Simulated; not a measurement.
# Fe4Se8, a composed functional +U: a self-consistent calculation at fixed positions

Program: an electronic-structure code (development build), plane waves with its own PAW datasets. The cell is a known structure type with other elements put in, then strained and with its atoms displaced. It was generated, and needn't be a real material.

## Input

Lengths are in Å, energies in eV and positions fractional. Keys for the starting density, mixing and convergence are left out.

```yaml
crystal:
  lattice:
    - [6.030648, 0.140632, -0.061925]
    - [0.140632, 6.618435, -0.062354]
    - [-0.061925, -0.062354, 5.976642]
  atoms:
    - { symbol: Fe, position: [0.058688, 0.980088, 0.954107], spin: 4.0 }
    - { symbol: Fe, position: [0.490496, 0.998951, 0.493404], spin: 4.0 }
    - { symbol: Fe, position: [0.535521, 0.503919, 0.981367], spin: 4.0 }
    - { symbol: Fe, position: [0.009817, 0.500222, 0.421471], spin: 4.0 }
    - { symbol: Se, position: [0.432259, 0.401542, 0.379758] }
    - { symbol: Se, position: [0.070138, 0.566097, 0.870189] }
    - { symbol: Se, position: [0.876829, 0.105547, 0.579311] }
    - { symbol: Se, position: [0.579107, 0.8574, 0.128805] }
    - { symbol: Se, position: [0.64274, 0.618125, 0.651718] }
    - { symbol: Se, position: [0.907644, 0.358374, 0.083243] }
    - { symbol: Se, position: [0.121359, 0.87898, 0.40089] }
    - { symbol: Se, position: [0.388344, 0.151876, 0.879999] }
kpoints:
  mp_grid: { grid: [3, 3, 3], shift: [0.5, 0.0, 0.5] }
magnetization:
  spin_polarized: true
scf:
  occupations: { method: fermi_dirac }
  lower_state_search: full
hamiltonian:
  pseudopotentials: { kind: paw }
  xc: { exchange: { b88: 0.56, rpw86: 0.44 }, correlation: lda }
  hubbard:
    projectors: all-electron-ortho-atomic
    sites: [{ species: Fe, l: d, u_eff: 6.76 }]
basis:
  ecutwfc: 420
```

## Result

- Free energy: -62309.9195 eV per cell, -5192.4933 eV per atom (its zero depends on the PAW datasets)
- Energy extrapolated to zero smearing: -62309.9053 eV per cell
- Valence electrons: 192
- k-points at the start of the run: 14
- Spin: collinear
- Total spin moment of the cell: about 0.0 μB

Electrons near each atom are the smooth valence density's integral over a sphere (radii in Å: Fe 1.40, Se 1.40). The spheres may overlap, only waves up to 11 Å⁻¹ are summed, and the values aren't ionic charges. The spin moments are the program's own, from other spheres that don't overlap.

| Atom | Electrons | Spin moment, μB |
|---|---|---|
| Fe 1 | 15.04 | -3.48 |
| Fe 2 | 15.34 | 3.40 |
| Fe 3 | 15.52 | -3.27 |
| Fe 4 | 15.24 | 3.36 |
| Se 5 | 15.11 | -0.01 |
| Se 6 | 15.31 | 0.02 |
| Se 7 | 15.21 | 0.02 |
| Se 8 | 15.09 | -0.02 |
| Se 9 | 15.24 | 0.02 |
| Se 10 | 15.48 | -0.01 |
| Se 11 | 15.24 | 0.01 |
| Se 12 | 15.12 | -0.02 |

Long-wave Fourier components of the smooth valence density, as its integral over the cell times exp(-iG·r), in electrons:

| h k l | d, Å | Re | Im |
|---|---|---|---|
| 0 1 0 | 6.612 | -5.68 | -1.18 |
| 1 0 0 | 6.025 | -0.75 | 0.97 |
| 0 0 1 | 5.975 | 0.61 | 1.38 |
| 1 1 0 | 4.555 | -3.70 | -11.9 |
| 0 1 -1 | 4.476 | -11.9 | -5.41 |
| 0 1 1 | 4.391 | -7.77 | -2.49 |
| 1 -1 0 | 4.359 | -0.39 | -9.23 |
| 1 0 -1 | 4.286 | 3.49 | -3.62 |
| 1 0 1 | 4.201 | -2.69 | -0.89 |
| 1 1 -1 | 3.673 | -0.05 | -12.8 |
| 1 1 1 | 3.574 | -0.29 | -12.8 |
| 1 -1 -1 | 3.524 | 1.65 | -15.2 |
| 1 -1 1 | 3.518 | 17.2 | 8.86 |
| 0 2 0 | 3.306 | 54.5 | 5.37 |

This state isn't known to be the ground state.
